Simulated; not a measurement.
# AgCd, r2SCAN: a self-consistent calculation at fixed positions

Program: an electronic-structure code (development build), plane waves with its own PAW datasets. The cell matches entry 9008796 of the Crystallography Open Database, at 0.979 times its volume per atom.

## Input

Lengths are in Å, energies in eV and positions fractional. Keys for the starting density, mixing and convergence are left out.

```yaml
crystal:
  lattice:
    - [3.306226, 0.0, 0.0]
    - [0.0, 3.306226, 0.0]
    - [0.0, 0.0, 3.306226]
  atoms:
    - { symbol: Ag, position: [0.0, 0.0, 0.0] }
    - { symbol: Cd, position: [0.5, 0.5, 0.5] }
kpoints:
  mp_grid: { grid: [5, 5, 5], shift: [0.5, 0.5, 0.5] }
magnetization:
  spin_polarized: false
scf:
  occupations: { method: gaussian, width: 0.0256 }
  lower_state_search: "off"
hamiltonian:
  pseudopotentials: { kind: paw }
  xc: r2scan
basis:
  ecutwfc: 500
```

## Result

- Free energy: -15872.1948 eV per cell, -7936.0974 eV per atom (its zero depends on the PAW datasets)
- Energy extrapolated to zero smearing: -15872.1935 eV per cell
- Valence electrons: 39
- k-points at the start of the run: 10
- Spin: not polarised

Electrons near each atom are the smooth valence density's integral over a sphere (radii in Å: Ag 1.40, Cd 1.40). The spheres may overlap, only waves up to 11 Å⁻¹ are summed, and the values aren't ionic charges.

| Atom | Electrons |
|---|---|
| Ag 1 | 18.15 |
| Cd 2 | 18.83 |

Long-wave Fourier components of the smooth valence density, as its integral over the cell times exp(-iG·r), in electrons:

| h k l | d, Å | Re | Im |
|---|---|---|---|
| 0 0 1 | 3.306 | -0.81 | 0.00 |
| 0 1 0 | 3.306 | -0.81 | 0.00 |
| 1 0 0 | 3.306 | -0.81 | 0.00 |
| 0 1 1 | 2.338 | 21.1 | 0.00 |
| 0 1 -1 | 2.338 | 21.1 | 0.00 |
| 1 0 1 | 2.338 | 21.1 | 0.00 |
| 1 0 -1 | 2.338 | 21.1 | 0.00 |
| 1 1 0 | 2.338 | 21.1 | 0.00 |
| 1 -1 0 | 2.338 | 21.1 | 0.00 |
| 1 1 1 | 1.909 | -0.89 | 0.00 |
| 1 1 -1 | 1.909 | -0.89 | 0.00 |
| 1 -1 1 | 1.909 | -0.89 | 0.00 |
| 1 -1 -1 | 1.909 | -0.89 | 0.00 |
| 0 0 2 | 1.653 | 13.2 | 0.00 |

This state isn't known to be the ground state.
